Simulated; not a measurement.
# CdF4, PBE: a self-consistent calculation at fixed positions

Program: an electronic-structure code (development build), plane waves with its own PAW datasets. The cell is a crystal's, with a point defect. It was generated, and needn't be a real material.

## Input

Lengths are in Å, energies in eV and positions fractional. Keys for the starting density, mixing and convergence are left out.

```yaml
crystal:
  lattice:
    - [-2.688597, 5.404963, 2.683866]
    - [2.687521, 0.005016, 2.672759]
    - [2.684546, 2.696461, 0.007991]
  atoms:
    - { symbol: Cd, position: [0.49229, 0.495651, 0.036116] }
    - { symbol: F, position: [0.143867, 0.389755, 0.243754] }
    - { symbol: F, position: [0.631466, 0.879481, 0.253803] }
    - { symbol: F, position: [0.378104, 0.127766, 0.752837] }
    - { symbol: F, position: [0.873356, 0.60092, 0.758082] }
kpoints:
  mp_grid: { grid: [3, 6, 6], shift: [0.0, 0.5, 0.0] }
magnetization:
  spin_polarized: true
scf:
  occupations: { method: fermi_dirac }
hamiltonian:
  pseudopotentials: { kind: paw }
  xc: pbe
basis:
  ecutwfc: 420
```

## Result

- Free energy: -11481.6874 eV per cell, -2296.3375 eV per atom (its zero depends on the PAW datasets)
- Energy extrapolated to zero smearing: -11481.5893 eV per cell
- Valence electrons: 48
- k-points at the start of the run: 54
- Spin: collinear
- Total spin moment of the cell: about 2.0 μB

Electrons near each atom are the smooth valence density's integral over a sphere (radii in Å: Cd 1.40, F 0.96). The spheres may overlap, only waves up to 11 Å⁻¹ are summed, and the values aren't ionic charges. The spin moments are the program's own, from other spheres that don't overlap.

| Atom | Electrons | Spin moment, μB |
|---|---|---|
| Cd 1 | 18.55 | 0.08 |
| F 2 | 6.41 | 0.64 |
| F 3 | 6.57 | 0.28 |
| F 4 | 6.60 | 0.25 |
| F 5 | 6.35 | 0.74 |

Long-wave Fourier components of the smooth valence density, as its integral over the cell times exp(-iG·r), in electrons:

| h k l | d, Å | Re | Im |
|---|---|---|---|
| 1 0 0 | 6.213 | -18.2 | -1.06 |
| 1 0 1 | 3.244 | -13.7 | 2.53 |
| 0 1 1 | 3.241 | -13.0 | 2.30 |
| 0 1 0 | 3.223 | -14.7 | -0.84 |
| 2 0 0 | 3.106 | 12.1 | 1.46 |
| 1 1 1 | 3.106 | 15.3 | -2.10 |
| 1 -1 0 | 3.098 | 13.1 | 0.35 |
| 0 0 1 | 3.093 | 13.8 | -3.09 |
| 2 0 1 | 2.698 | -7.70 | 0.34 |
| 1 -1 -1 | 2.686 | -8.08 | 3.70 |
| 1 1 0 | 2.671 | -7.56 | 1.72 |
| 2 1 1 | 2.470 | -10.7 | 1.25 |
| 2 -1 0 | 2.470 | -11.8 | -1.46 |
| 1 0 -1 | 2.456 | -10.6 | -3.42 |

This state isn't known to be the ground state.
